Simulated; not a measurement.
# La2O8Nb2, r2SCAN: a self-consistent calculation at fixed positions

Program: an electronic-structure code (development build), plane waves with its own PAW datasets. The cell matches entry 1525401 of the Crystallography Open Database, at 1.003 times its volume per atom.

## Input

Lengths are in Å, energies in eV and positions fractional. Keys for the starting density, mixing and convergence are left out.

```yaml
crystal:
  lattice:
    - [-2.97463114, 5.77630057, 2.60380443]
    - [2.6040847, -5.77630057, 2.60380443]
    - [2.97463114, 5.77630057, -2.60380443]
  atoms:
    - { symbol: La, position: [0.8794, 0.25, 0.6294] }
    - { symbol: La, position: [0.1206, 0.75, 0.3706] }
    - { symbol: O, position: [0.086, 0.288, 0.2698] }
    - { symbol: O, position: [0.4818, 0.212, 0.798] }
    - { symbol: O, position: [0.914, 0.712, 0.7302] }
    - { symbol: O, position: [0.5182, 0.788, 0.202] }
    - { symbol: O, position: [0.6925, 0.6331, 0.3478] }
    - { symbol: O, position: [0.2147, 0.8669, 0.0594] }
    - { symbol: O, position: [0.3075, 0.3669, 0.6522] }
    - { symbol: O, position: [0.7853, 0.1331, 0.9406] }
    - { symbol: Nb, position: [0.3537, 0.25, 0.1037] }
    - { symbol: Nb, position: [0.6463, 0.75, 0.8963] }
kpoints:
  mp_grid: { grid: [4, 5, 4], shift: [0.0, 0.5, 0.5] }
magnetization:
  spin_polarized: false
scf:
  occupations: { method: fermi_dirac, width: 0.0861 }
  lower_state_search: "off"
hamiltonian:
  pseudopotentials: { kind: paw }
  xc: r2scan
basis:
  ecutwfc: 500
```

## Result

- Free energy: -26225.5528 eV per cell, -2185.4627 eV per atom (its zero depends on the PAW datasets)
- Energy extrapolated to zero smearing: -26225.5528 eV per cell
- Valence electrons: 96
- k-points at the start of the run: 40
- Spin: not polarised

Electrons near each atom are the smooth valence density's integral over a sphere (radii in Å: La 1.40, O 0.95, Nb 1.40). The spheres may overlap, only waves up to 11 Å⁻¹ are summed, and the values aren't ionic charges.

| Atom | Electrons |
|---|---|
| La 1 | 8.14 |
| La 2 | 8.14 |
| O 3 | 5.78 |
| O 4 | 5.78 |
| O 5 | 5.78 |
| O 6 | 5.78 |
| O 7 | 5.79 |
| O 8 | 5.79 |
| O 9 | 5.79 |
| O 10 | 5.79 |
| Nb 11 | 12.29 |
| Nb 12 | 12.29 |

Long-wave Fourier components of the smooth valence density, as its integral over the cell times exp(-iG·r), in electrons:

| h k l | d, Å | Re | Im |
|---|---|---|---|
| 1 -1 1 | 5.776 | 6.29 | 0.00 |
| 1 -1 0 | 5.013 | 11.4 | 0.00 |
| 0 0 1 | 5.013 | 11.4 | 0.00 |
| 0 1 -1 | 4.748 | 4.35 | 0.00 |
| 1 0 0 | 4.748 | -4.35 | 0.00 |
| 2 -1 0 | 3.257 | -24.4 | 0.00 |
| 0 1 -2 | 3.257 | 24.4 | 0.00 |
| 2 -2 1 | 3.167 | -6.22 | 0.00 |
| 1 -1 2 | 3.167 | -6.22 | 0.00 |
| 1 -2 1 | 3.100 | 21.6 | 0.00 |
| 1 0 1 | 3.100 | -21.6 | 0.00 |
| 1 -2 2 | 3.096 | 9.84 | 0.00 |
| 2 -1 1 | 3.096 | -9.84 | 0.00 |
| 2 -2 2 | 2.888 | 0.20 | 0.00 |

This state isn't known to be the ground state.
